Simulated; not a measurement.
# Si4Os4Nd2, PBE: a self-consistent calculation at fixed positions

Program: an electronic-structure code (development build), plane waves with its own PAW datasets. The cell is strained, with displaced atoms. It was generated, and needn't be a real material.

## Input

Lengths are in Å, energies in eV and positions fractional. Keys for the starting density, mixing and convergence are left out.

```yaml
crystal:
  lattice:
    - [-1.980318, 6.27606, 5.184429]
    - [4.131544, 0.051095, 0.007428]
    - [2.082508, 1.897118, -4.89492]
  atoms:
    - { symbol: Si, position: [0.175983, 0.400958, 0.419392] }
    - { symbol: Si, position: [0.699932, 0.397108, 0.941042] }
    - { symbol: Si, position: [0.310852, 0.607227, 0.097704] }
    - { symbol: Si, position: [0.80868, 0.591088, 0.587606] }
    - { symbol: Os, position: [0.367095, 0.257727, 0.879945] }
    - { symbol: Os, position: [0.863381, 0.250072, 0.369742] }
    - { symbol: Os, position: [0.116641, 0.718796, 0.622929] }
    - { symbol: Os, position: [0.630106, 0.77107, 0.112208] }
    - { symbol: Nd, position: [0.020145, 0.985582, 0.012849] }
    - { symbol: Nd, position: [0.514206, 0.982183, 0.494227] }
kpoints:
  mp_grid: { grid: [3, 5, 4], shift: [0.0, 0.0, 0.0] }
magnetization:
  spin_polarized: false
scf:
  occupations: { method: fermi_dirac }
  lower_state_search: "off"
hamiltonian:
  pseudopotentials: { kind: paw }
  xc: pbe
basis:
  ecutwfc: 420
```

## Result

- Free energy: -62745.6850 eV per cell, -6274.5685 eV per atom (its zero depends on the PAW datasets)
- Energy extrapolated to zero smearing: -62745.1730 eV per cell
- Valence electrons: 108
- k-points at the start of the run: 31
- Spin: not polarised

Electrons near each atom are the smooth valence density's integral over a sphere (radii in Å: Si 1.40, Os 1.40, Nd 1.40). The spheres may overlap, only waves up to 11 Å⁻¹ are summed, and the values aren't ionic charges.

| Atom | Electrons |
|---|---|
| Si 1 | 4.17 |
| Si 2 | 4.30 |
| Si 3 | 3.95 |
| Si 4 | 4.04 |
| Os 5 | 14.96 |
| Os 6 | 15.17 |
| Os 7 | 15.07 |
| Os 8 | 15.05 |
| Nd 9 | 11.64 |
| Nd 10 | 11.61 |

Long-wave Fourier components of the smooth valence density, as its integral over the cell times exp(-iG·r), in electrons:

| h k l | d, Å | Re | Im |
|---|---|---|---|
| 1 0 0 | 7.737 | 0.99 | 0.86 |
| 0 0 1 | 4.971 | 1.22 | -1.62 |
| 1 0 -1 | 4.962 | -29.7 | -2.25 |
| 2 0 0 | 3.868 | 9.01 | -3.87 |
| 0 1 0 | 3.817 | 9.65 | 1.41 |
| 1 -1 -1 | 3.810 | 15.1 | -3.62 |
| 1 0 1 | 3.683 | 11.0 | -1.81 |
| 2 0 -1 | 3.671 | -2.07 | -1.10 |
| 0 1 1 | 3.636 | 1.46 | -3.61 |
| 1 -1 0 | 3.570 | -2.12 | 1.99 |
| 1 1 0 | 3.292 | -2.56 | 2.59 |
| 2 -1 -1 | 3.235 | 0.21 | -0.87 |
| 1 1 1 | 2.939 | -18.5 | -2.91 |
| 2 -1 0 | 2.867 | -19.1 | -6.19 |

This state isn't known to be the ground state.
